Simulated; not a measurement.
# Si28, r2SCAN: a self-consistent calculation at fixed positions

Program: an electronic-structure code (development build), plane waves with its own PAW datasets. The cell is a slab in vacuum. It was generated, and needn't be a real material.

## Input

Lengths are in Å, energies in eV and positions fractional. Keys for the starting density, mixing and convergence are left out.

```yaml
crystal:
  lattice:
    - [5.184513, 0.0, 0.0]
    - [0.055868, 7.354472, 0.0]
    - [0.0, 0.0, 30.84884572]
  atoms:
    - { symbol: Si, position: [0.235124, 0.574632, 0.27553705] }
    - { symbol: Si, position: [0.228608, 0.098715, 0.39952529] }
    - { symbol: Si, position: [0.24656, 0.547876, 0.52130026] }
    - { symbol: Si, position: [0.199022, 0.070542, 0.63896575] }
    - { symbol: Si, position: [0.488567, 0.401606, 0.31719244] }
    - { symbol: Si, position: [0.498619, 0.940747, 0.43382037] }
    - { symbol: Si, position: [0.504282, 0.423555, 0.5509313] }
    - { symbol: Si, position: [0.490159, 0.938059, 0.67742001] }
    - { symbol: Si, position: [0.776079, 0.553451, 0.2832293] }
    - { symbol: Si, position: [0.757241, 0.095555, 0.39925397] }
    - { symbol: Si, position: [0.764669, 0.539166, 0.51111947] }
    - { symbol: Si, position: [0.796712, 0.054675, 0.63948652] }
    - { symbol: Si, position: [0.489254, 0.234616, 0.36401276] }
    - { symbol: Si, position: [0.484924, 0.698472, 0.48751004] }
    - { symbol: Si, position: [0.469118, 0.217035, 0.60145066] }
    - { symbol: Si, position: [0.500945, 0.715766, 0.72183228] }
    - { symbol: Si, position: [0.493714, 0.937439, 0.36506026] }
    - { symbol: Si, position: [0.497778, 0.414613, 0.48494596] }
    - { symbol: Si, position: [0.514268, 0.90012, 0.60865394] }
    - { symbol: Si, position: [0.520831, 0.41009, 0.72446295] }
    - { symbol: Si, position: [0.484999, 0.753732, 0.31081006] }
    - { symbol: Si, position: [0.481022, 0.206196, 0.42857692] }
    - { symbol: Si, position: [0.507661, 0.73603, 0.54787527] }
    - { symbol: Si, position: [0.523585, 0.202771, 0.6659204] }
    - { symbol: Si, position: [0.994029, 0.071843, 0.28136686] }
    - { symbol: Si, position: [0.992831, 0.557054, 0.39807529] }
    - { symbol: Si, position: [0.004459, 0.075801, 0.51159949] }
    - { symbol: Si, position: [0.008152, 0.582291, 0.63924899] }
kpoints:
  mp_grid: { grid: [4, 3, 1], shift: [0.5, 0.0, 0.0] }
magnetization:
  spin_polarized: false
scf:
  occupations: { method: fermi_dirac }
  lower_state_search: "off"
hamiltonian:
  pseudopotentials: { kind: paw }
  xc: r2scan
efield:
  axis: 3
  dipole_correction: true
basis:
  ecutwfc: 500
```

## Result

- Free energy: -17824.5449 eV per cell, -636.5909 eV per atom (its zero depends on the PAW datasets)
- Energy extrapolated to zero smearing: -17824.1885 eV per cell
- Valence electrons: 112
- k-points at the start of the run: 6
- Spin: not polarised

Electrons near each atom are the smooth valence density's integral over a sphere (radii in Å: Si 1.40). The spheres may overlap, only waves up to 11 Å⁻¹ are summed, and the values aren't ionic charges.

| Atom | Electrons |
|---|---|
| Si 1 | 3.53 |
| Si 2 | 4.92 |
| Si 3 | 4.97 |
| Si 4 | 4.43 |
| Si 5 | 4.05 |
| Si 6 | 4.55 |
| Si 7 | 4.85 |
| Si 8 | 4.59 |
| Si 9 | 3.50 |
| Si 10 | 4.81 |
| Si 11 | 4.75 |
| Si 12 | 4.56 |
| Si 13 | 5.04 |
| Si 14 | 4.92 |
| Si 15 | 4.23 |
| Si 16 | 3.28 |
| Si 17 | 4.50 |
| Si 18 | 4.96 |
| Si 19 | 4.19 |
| Si 20 | 3.08 |
| Si 21 | 3.71 |
| Si 22 | 5.42 |
| Si 23 | 4.43 |
| Si 24 | 4.84 |
| Si 25 | 2.51 |
| Si 26 | 2.56 |
| Si 27 | 2.59 |
| Si 28 | 2.51 |

Long-wave Fourier components of the smooth valence density, as its integral over the cell times exp(-iG·r), in electrons:

| h k l | d, Å | Re | Im |
|---|---|---|---|
| 0 0 1 | 30.849 | -73.3 | -3.68 |
| 0 0 2 | 15.424 | 4.82 | 1.32 |
| 0 0 3 | 10.283 | 21.1 | 2.28 |
| 0 0 4 | 7.712 | -3.56 | -0.05 |
| 0 1 0 | 7.354 | 0.49 | -3.26 |
| 0 1 1 | 7.154 | -2.19 | 7.02 |
| 0 1 -1 | 7.154 | -1.27 | 0.10 |
| 0 1 2 | 6.638 | 1.56 | -2.55 |
| 0 1 -2 | 6.638 | -3.29 | -0.64 |
| 0 0 5 | 6.170 | -10.3 | -4.43 |
| 0 1 3 | 5.982 | 7.27 | -11.2 |
| 0 1 -3 | 5.982 | 16.8 | 1.57 |
| 0 1 4 | 5.322 | -15.7 | 21.6 |
| 0 1 -4 | 5.322 | -26.0 | -1.13 |

This state isn't known to be the ground state.
